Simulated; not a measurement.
# Te2Ag2Ca2, a composed functional +U: a self-consistent calculation at fixed positions

Program: an electronic-structure code (development build), plane waves with its own PAW datasets. The cell is a known structure type with other elements put in, at an estimated volume. It was generated, and needn't be a real material.

## Input

Lengths are in Å, energies in eV and positions fractional. Keys for the starting density, mixing and convergence are left out.

```yaml
crystal:
  lattice:
    - [4.66245, 0.0, 0.0]
    - [-2.331225, 4.037802, 0.0]
    - [0.0, 0.0, 8.660293]
  atoms:
    - { symbol: Te, position: [0.3333, 0.6667, 0.75] }
    - { symbol: Te, position: [0.6666, 0.3333, 0.25] }
    - { symbol: Ag, position: [0.3333, 0.6667, 0.25] }
    - { symbol: Ag, position: [0.6666, 0.3333, 0.75] }
    - { symbol: Ca, position: [0.0, 0.0, 0.0] }
    - { symbol: Ca, position: [0.0, 0.0, 0.5] }
kpoints:
  mp_grid: { grid: [5, 5, 2], shift: [0.0, 0.0, 0.0] }
magnetization:
  spin_polarized: false
scf:
  occupations: { method: fermi_dirac }
  lower_state_search: "off"
hamiltonian:
  pseudopotentials: { kind: paw }
  xc: { exchange: { pbe: 0.65, b88: 0.35 }, correlation: lyp }
  hubbard:
    projectors: all-electron-ortho-atomic
    sites: [{ species: Te, l: p, u_eff: 2.19 }]
basis:
  ecutwfc: 420
```

## Result

- Free energy: -32795.1447 eV per cell, -5465.8575 eV per atom (its zero depends on the PAW datasets)
- Energy extrapolated to zero smearing: -32795.0681 eV per cell
- Valence electrons: 90
- k-points at the start of the run: 18
- Spin: not polarised

Electrons near each atom are the smooth valence density's integral over a sphere (radii in Å: Te 1.40, Ag 1.40, Ca 1.40). The spheres may overlap, only waves up to 11 Å⁻¹ are summed, and the values aren't ionic charges.

| Atom | Electrons |
|---|---|
| Te 1 | 14.28 |
| Te 2 | 14.28 |
| Ag 3 | 18.18 |
| Ag 4 | 18.18 |
| Ca 5 | 8.38 |
| Ca 6 | 8.38 |

Eigenvalues of the Hubbard occupation matrices (for one spin):

- Te 1 5p: 0.82 0.82 0.90
- Te 2 5p: 0.82 0.82 0.90

Long-wave Fourier components of the smooth valence density, as its integral over the cell times exp(-iG·r), in electrons:

| h k l | d, Å | Re | Im |
|---|---|---|---|
| 0 0 2 | 4.330 | -40.8 | 0.00 |
| 0 1 0 | 4.038 | -13.0 | 0.00 |
| 1 0 0 | 4.038 | -13.0 | -0.01 |
| 1 -1 0 | 4.038 | -13.0 | -0.01 |
| 0 1 1 | 3.660 | 5.70 | 0.00 |
| 0 1 -1 | 3.660 | -5.70 | 0.00 |
| 1 0 1 | 3.660 | -5.70 | 0.00 |
| 1 0 -1 | 3.660 | 5.70 | 0.00 |
| 1 -1 1 | 3.660 | 5.70 | 0.00 |
| 1 -1 -1 | 3.660 | -5.70 | 0.00 |
| 0 1 2 | 2.953 | 32.7 | 0.00 |
| 0 1 -2 | 2.953 | 32.7 | 0.00 |
| 1 0 2 | 2.953 | 32.8 | 0.01 |
| 1 0 -2 | 2.953 | 32.8 | 0.01 |

This state isn't known to be the ground state.
